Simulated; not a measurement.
# Ta4Rh4, a composed functional: a self-consistent calculation at fixed positions

Program: an electronic-structure code (development build), plane waves with its own PAW datasets. The cell is a known structure type with other elements put in, then strained and with its atoms displaced. It was generated, and needn't be a real material.

## Input

Lengths are in Å, energies in eV and positions fractional. Keys for the starting density, mixing and convergence are left out.

```yaml
crystal:
  lattice:
    - [6.523528, -0.037251, 0.010647]
    - [-0.021468, 3.904858, -0.044247]
    - [0.008205, -0.059172, 5.049527]
  atoms:
    - { symbol: Ta, position: [0.182762, 0.297606, 0.123627] }
    - { symbol: Ta, position: [0.346115, 0.803677, 0.563787] }
    - { symbol: Ta, position: [0.695994, 0.231703, 0.365245] }
    - { symbol: Ta, position: [0.823595, 0.778167, 0.869412] }
    - { symbol: Rh, position: [0.01308, 0.284259, 0.645925] }
    - { symbol: Rh, position: [0.485109, 0.747101, 0.107747] }
    - { symbol: Rh, position: [0.543966, 0.262201, 0.890074] }
    - { symbol: Rh, position: [0.987605, 0.695992, 0.376641] }
kpoints:
  mp_grid: { grid: [2, 3, 3], shift: [0, 0, 0] }
magnetization:
  spin_polarized: false
scf:
  occupations: { method: fermi_dirac }
hamiltonian:
  pseudopotentials: { kind: paw }
  xc:
    exchange: hjs_pbesol
    correlation: pbesol
    exx: { coeff: 0.239, omega: 0.283 }
basis:
  ecutwfc: 420
```

## Result

The hybrid ran on the mesh above. Its free energy and density were then corrected to a 3×5×4 mesh, by adding the change that a PBEsol run showed between the two meshes.

- Free energy: -64780.1162 eV per cell, -8097.5145 eV per atom (its zero depends on the PAW datasets)
- Valence electrons: 120
- k-points at the start of the run: 10
- Spin: not polarised

Electrons near each atom are the smooth valence density's integral over a sphere (radii in Å: Ta 1.40, Rh 1.40). The spheres may overlap, only waves up to 11 Å⁻¹ are summed, and the values aren't ionic charges.

| Atom | Electrons |
|---|---|
| Ta 1 | 11.27 |
| Ta 2 | 11.16 |
| Ta 3 | 11.26 |
| Ta 4 | 11.32 |
| Rh 5 | 17.17 |
| Rh 6 | 17.26 |
| Rh 7 | 17.14 |
| Rh 8 | 17.26 |

Long-wave Fourier components of the smooth valence density, as its integral over the cell times exp(-iG·r), in electrons:

| h k l | d, Å | Re | Im |
|---|---|---|---|
| 1 0 0 | 6.523 | 0.05 | 3.82 |
| 0 0 1 | 5.048 | 1.38 | -1.78 |
| 1 0 1 | 3.998 | -29.1 | 4.47 |
| 1 0 -1 | 3.987 | -21.4 | 0.57 |
| 0 1 0 | 3.904 | -5.45 | -0.61 |
| 1 -1 0 | 3.366 | -9.53 | 3.60 |
| 1 1 0 | 3.333 | -5.10 | -0.36 |
| 2 0 0 | 3.262 | 26.5 | -1.44 |
| 0 1 -1 | 3.123 | -12.9 | -5.16 |
| 0 1 1 | 3.054 | 12.9 | 0.63 |
| 1 -1 1 | 2.829 | 17.3 | 5.38 |
| 1 1 -1 | 2.805 | -8.50 | 3.34 |
| 1 -1 -1 | 2.773 | 16.3 | -0.95 |
| 1 1 1 | 2.759 | -3.28 | 3.36 |

This state isn't known to be the ground state.
